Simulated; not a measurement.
# LuRh2Si2, HSE06: a self-consistent calculation at fixed positions

Program: an electronic-structure code (development build), plane waves with its own PAW datasets. The cell is a known structure type with other elements put in, at an estimated volume. It was generated, and needn't be a real material.

## Input

Lengths are in Å, energies in eV and positions fractional. Keys for the starting density, mixing and convergence are left out.

```yaml
crystal:
  lattice:
    - [0.0, 4.151112, 0.0]
    - [4.151112, 0.0, 0.0]
    - [2.075556, 2.075556, -4.728409]
  atoms:
    - { symbol: Lu, position: [0.0, 0.0, 0.0] }
    - { symbol: Rh, position: [0.75, 0.25, 0.5] }
    - { symbol: Rh, position: [0.25, 0.75, 0.5] }
    - { symbol: Si, position: [0.278, 0.278, 0.444] }
    - { symbol: Si, position: [0.722, 0.722, 0.556] }
kpoints:
  mp_grid: { grid: [3, 3, 3], shift: [0, 0, 0] }
magnetization:
  spin_polarized: false
scf:
  occupations: { method: fermi_dirac }
hamiltonian:
  pseudopotentials: { kind: paw }
  xc: hse06
basis:
  ecutwfc: 420
```

## Result

The hybrid ran on the mesh above. Its free energy and density were then corrected to a 5×5×4 mesh, by adding the change that a PBE run showed between the two meshes.

- Free energy: -28812.5051 eV per cell, -5762.5010 eV per atom (its zero depends on the PAW datasets)
- Valence electrons: 67
- k-points at the start of the run: 6
- Spin: not polarised

Electrons near each atom are the smooth valence density's integral over a sphere (radii in Å: Lu 1.40, Rh 1.40, Si 1.40). The spheres may overlap, only waves up to 11 Å⁻¹ are summed, and the values aren't ionic charges.

| Atom | Electrons |
|---|---|
| Lu 1 | 22.86 |
| Rh 2 | 17.48 |
| Rh 3 | 17.48 |
| Si 4 | 5.36 |
| Si 5 | 5.36 |

Long-wave Fourier components of the smooth valence density, as its integral over the cell times exp(-iG·r), in electrons:

| h k l | d, Å | Re | Im |
|---|---|---|---|
| 0 0 1 | 4.728 | -11.7 | 0.00 |
| 0 1 0 | 3.801 | 18.7 | 0.00 |
| 0 1 1 | 3.801 | 18.7 | 0.00 |
| 1 0 0 | 3.801 | 18.7 | 0.00 |
| 1 0 1 | 3.801 | 18.7 | 0.00 |
| 1 1 1 | 2.935 | -2.23 | 0.00 |
| 1 -1 0 | 2.935 | -2.23 | 0.00 |
| 0 1 2 | 2.510 | 15.7 | 0.00 |
| 0 1 -1 | 2.510 | 15.7 | 0.00 |
| 1 0 2 | 2.510 | 15.7 | 0.00 |
| 1 0 -1 | 2.510 | 15.7 | 0.00 |
| 1 1 0 | 2.494 | 32.2 | 0.00 |
| 1 1 2 | 2.494 | 32.2 | 0.00 |
| 1 -1 1 | 2.494 | 32.2 | 0.00 |

This state isn't known to be the ground state.
